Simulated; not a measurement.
# Li4Zn2Sn2Se8, r2SCAN: a self-consistent calculation at fixed positions

Program: an electronic-structure code (development build), plane waves with its own PAW datasets. The cell is strained, with displaced atoms. It was generated, and needn't be a real material.

## Input

Lengths are in Å, energies in eV and positions fractional. Keys for the starting density, mixing and convergence are left out.

```yaml
crystal:
  lattice:
    - [6.673939, -0.00112, -0.003078]
    - [-0.001178, 7.014362, -0.001095]
    - [-0.011081, -0.001295, 8.305168]
  atoms:
    - { symbol: Li, position: [0.372304, 0.169256, 0.356153] }
    - { symbol: Li, position: [0.861734, 0.844495, 0.850862] }
    - { symbol: Li, position: [0.381154, 0.6759, 0.0876] }
    - { symbol: Li, position: [0.875137, 0.330171, 0.608147] }
    - { symbol: Zn, position: [0.366401, 0.661458, 0.620213] }
    - { symbol: Zn, position: [0.856023, 0.323988, 0.11068] }
    - { symbol: Sn, position: [0.864613, 0.819243, 0.357213] }
    - { symbol: Sn, position: [0.388598, 0.177648, 0.853203] }
    - { symbol: Se, position: [0.493226, 0.802758, 0.360422] }
    - { symbol: Se, position: [0.000367, 0.178311, 0.844446] }
    - { symbol: Se, position: [0.477705, 0.325893, 0.617935] }
    - { symbol: Se, position: [0.987084, 0.655318, 0.126743] }
    - { symbol: Se, position: [0.484603, 0.836267, 0.861929] }
    - { symbol: Se, position: [0.992512, 0.168286, 0.343726] }
    - { symbol: Se, position: [0.994088, 0.657948, 0.607769] }
    - { symbol: Se, position: [0.486268, 0.333972, 0.108794] }
kpoints:
  mp_grid: { grid: [3, 3, 2], shift: [0.0, 0.0, 0.5] }
magnetization:
  spin_polarized: false
scf:
  occupations: { method: cold, width: 0.0458 }
  lower_state_search: "off"
hamiltonian:
  pseudopotentials: { kind: paw }
  xc: r2scan
basis:
  ecutwfc: 500
```

## Result

- Free energy: -63388.3907 eV per cell, -3961.7744 eV per atom (its zero depends on the PAW datasets)
- Energy extrapolated to zero smearing: -63388.3907 eV per cell
- Valence electrons: 192
- k-points at the start of the run: 9
- Spin: not polarised

Electrons near each atom are the smooth valence density's integral over a sphere (radii in Å: Li 1.40, Zn 1.40, Sn 1.40, Se 1.40). The spheres may overlap, only waves up to 11 Å⁻¹ are summed, and the values aren't ionic charges.

| Atom | Electrons |
|---|---|
| Li 1 | 2.75 |
| Li 2 | 2.72 |
| Li 3 | 2.91 |
| Li 4 | 2.86 |
| Zn 5 | 11.22 |
| Zn 6 | 11.24 |
| Sn 7 | 12.37 |
| Sn 8 | 12.45 |
| Se 9 | 15.14 |
| Se 10 | 15.11 |
| Se 11 | 15.28 |
| Se 12 | 15.18 |
| Se 13 | 15.20 |
| Se 14 | 15.12 |
| Se 15 | 15.14 |
| Se 16 | 15.16 |

Long-wave Fourier components of the smooth valence density, as the integral over the cell of the density times exp(-iG·r), in electrons:

| h k l | d, Å | Re | Im |
|---|---|---|---|
| 0 0 1 | 8.305 | -0.14 | 0.22 |
| 0 1 0 | 7.014 | -4.32 | -1.28 |
| 1 0 0 | 6.674 | -1.66 | -1.02 |
| 0 1 -1 | 5.360 | -4.69 | -24.1 |
| 0 1 1 | 5.358 | 7.92 | -20.7 |
| 1 0 -1 | 5.207 | -22.7 | 20.3 |
| 1 0 1 | 5.198 | 17.8 | -16.8 |
| 1 -1 0 | 4.836 | 1.36 | 0.94 |
| 1 1 0 | 4.834 | -2.72 | 0.73 |
| 1 -1 -1 | 4.181 | -9.21 | -4.81 |
| 1 1 -1 | 4.181 | -4.05 | -6.40 |
| 1 -1 1 | 4.177 | -8.44 | -10.4 |
| 1 1 1 | 4.175 | -6.28 | -9.91 |
| 0 0 2 | 4.153 | -10.4 | -1.42 |

This state isn't known to be the ground state.
